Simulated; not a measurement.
# Sn2Er2Pd4, a composed functional: a self-consistent calculation at fixed positions

Program: an electronic-structure code (development build), plane waves with its own PAW datasets. The cell is strained, with displaced atoms. It was generated, and needn't be a real material.

## Input

Lengths are in Å, energies in eV and positions fractional. Keys for the starting density, mixing and convergence are left out.

```yaml
crystal:
  lattice:
    - [-3.224247, 6.460635, 3.226455]
    - [3.229091, 0.001608, 3.228085]
    - [3.229718, 3.232563, 0.000981]
  atoms:
    - { symbol: Sn, position: [0.26044, 0.721256, 0.481812] }
    - { symbol: Sn, position: [0.740904, 0.245545, 0.505473] }
    - { symbol: Er, position: [0.011887, 0.010948, 0.015078] }
    - { symbol: Er, position: [0.494694, 0.49988, 0.006414] }
    - { symbol: Pd, position: [0.118034, 0.381838, 0.235638] }
    - { symbol: Pd, position: [0.624364, 0.886418, 0.23079] }
    - { symbol: Pd, position: [0.374328, 0.125273, 0.733194] }
    - { symbol: Pd, position: [0.872959, 0.623666, 0.752916] }
kpoints:
  mp_grid: { grid: [3, 5, 5], shift: [0.5, 0.5, 0.0] }
magnetization:
  spin_polarized: false
scf:
  occupations: { method: fermi_dirac }
  lower_state_search: standard
hamiltonian:
  pseudopotentials: { kind: paw }
  xc: { exchange: r2scan, correlation: pbesol }
basis:
  ecutwfc: 500
```

## Result

- Free energy: -64292.4546 eV per cell, -8036.5568 eV per atom (its zero depends on the PAW datasets)
- Energy extrapolated to zero smearing: -64292.0533 eV per cell
- Valence electrons: 144
- k-points at the start of the run: 38
- Spin: not polarised

Electrons near each atom are the smooth valence density's integral over a sphere (radii in Å: Sn 1.40, Er 1.40, Pd 1.40). The spheres may overlap, only waves up to 11 Å⁻¹ are summed, and the values aren't ionic charges.

| Atom | Electrons |
|---|---|
| Sn 1 | 12.54 |
| Sn 2 | 12.49 |
| Er 3 | 20.29 |
| Er 4 | 20.29 |
| Pd 5 | 17.58 |
| Pd 6 | 17.57 |
| Pd 7 | 17.63 |
| Pd 8 | 17.51 |

Long-wave Fourier components of the smooth valence density, as the integral over the cell of the density times exp(-iG·r), in electrons:

| h k l | d, Å | Re | Im |
|---|---|---|---|
| 1 0 0 | 7.453 | -1.24 | -1.60 |
| 1 0 1 | 3.897 | 0.66 | -1.61 |
| 0 1 1 | 3.895 | 1.59 | -0.58 |
| 0 1 0 | 3.893 | -1.39 | -1.72 |
| 1 1 1 | 3.730 | 13.0 | -6.68 |
| 0 0 1 | 3.729 | 15.3 | -2.92 |
| 1 -1 0 | 3.728 | 11.9 | 2.41 |
| 2 0 0 | 3.727 | 14.4 | -1.15 |
| 2 0 1 | 3.231 | -1.80 | -8.05 |
| 1 -1 -1 | 3.228 | -2.30 | 1.50 |
| 1 1 0 | 3.227 | -1.92 | 0.62 |
| 2 1 1 | 2.964 | -2.58 | -5.16 |
| 2 -1 0 | 2.962 | 2.76 | -2.06 |
| 1 0 -1 | 2.962 | 2.82 | 0.79 |

This state isn't known to be the ground state. Spin polarisation was switched off, and a magnetic state may lie much lower.
